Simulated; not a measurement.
# Pd2Cl6Rb2, PBE: a self-consistent calculation at fixed positions

Program: an electronic-structure code (development build), plane waves with its own PAW datasets. The cell is a known structure type with other elements put in, then strained and with its atoms displaced. It was generated, and needn't be a real material.

## Input

Lengths are in Å, energies in eV and positions fractional. Keys for the starting density, mixing and convergence are left out.

```yaml
crystal:
  lattice:
    - [-0.003949, 7.11341, 5.5e-05]
    - [7.122487, -0.003949, 0.00217]
    - [3.557691, 3.554691, -5.140723]
  atoms:
    - { symbol: Pd, position: [0.491674, 0.505693, 0.985396] }
    - { symbol: Cl, position: [0.229662, 0.220346, 0.544886] }
    - { symbol: Cl, position: [0.771268, 0.785271, 0.429881] }
    - { symbol: Rb, position: [0.753609, 0.253808, 0.483253] }
    - { symbol: Rb, position: [0.26848, 0.744005, 0.507093] }
    - { symbol: Cl, position: [0.281174, 0.269051, 0.9919] }
    - { symbol: Cl, position: [0.253494, 0.710957, 0.029351] }
    - { symbol: Cl, position: [0.719137, 0.710086, 0.024686] }
    - { symbol: Cl, position: [0.715444, 0.26332, 0.011268] }
    - { symbol: Pd, position: [0.016083, 0.013712, 0.966126] }
kpoints:
  mp_grid: { grid: [3, 3, 4], shift: [0.5, 0.5, 0.5] }
magnetization:
  spin_polarized: false
scf:
  occupations: { method: fermi_dirac }
  lower_state_search: "off"
hamiltonian:
  pseudopotentials: { kind: paw }
  xc: pbe
basis:
  ecutwfc: 420
```

## Result

- Free energy: -26967.5823 eV per cell, -2696.7582 eV per atom (its zero depends on the PAW datasets)
- Energy extrapolated to zero smearing: -26967.5388 eV per cell
- Valence electrons: 96
- k-points at the start of the run: 18
- Spin: not polarised

Electrons near each atom are the smooth valence density's integral over a sphere (radii in Å: Pd 1.40, Cl 1.28, Rb 1.40). The spheres may overlap, only waves up to 11 Å⁻¹ are summed, and the values aren't ionic charges.

| Atom | Electrons |
|---|---|
| Pd 1 | 17.42 |
| Cl 2 | 6.33 |
| Cl 3 | 6.22 |
| Rb 4 | 7.44 |
| Rb 5 | 7.44 |
| Cl 6 | 6.29 |
| Cl 7 | 6.27 |
| Cl 8 | 6.21 |
| Cl 9 | 6.22 |
| Pd 10 | 17.19 |

Long-wave Fourier components of the smooth valence density, as its integral over the cell times exp(-iG·r), in electrons:

| h k l | d, Å | Re | Im |
|---|---|---|---|
| 0 1 0 | 5.857 | -2.17 | -1.11 |
| 0 1 1 | 5.854 | -1.09 | 1.22 |
| 1 0 0 | 5.850 | -2.85 | -2.45 |
| 1 0 1 | 5.850 | 1.33 | -0.24 |
| 0 0 1 | 5.142 | 28.6 | 1.36 |
| 1 -1 0 | 5.036 | 28.6 | 1.35 |
| 1 1 1 | 5.030 | 28.6 | 3.52 |
| 1 -1 1 | 3.599 | 28.1 | 3.60 |
| 1 -1 -1 | 3.597 | 27.6 | -4.90 |
| 1 1 0 | 3.597 | 28.1 | -1.68 |
| 1 1 2 | 3.595 | 27.5 | 4.24 |
| 0 2 1 | 3.561 | 27.9 | 0.67 |
| 2 0 1 | 3.557 | 27.6 | 2.11 |
| 0 1 -1 | 3.090 | -7.03 | -2.23 |

This state isn't known to be the ground state.
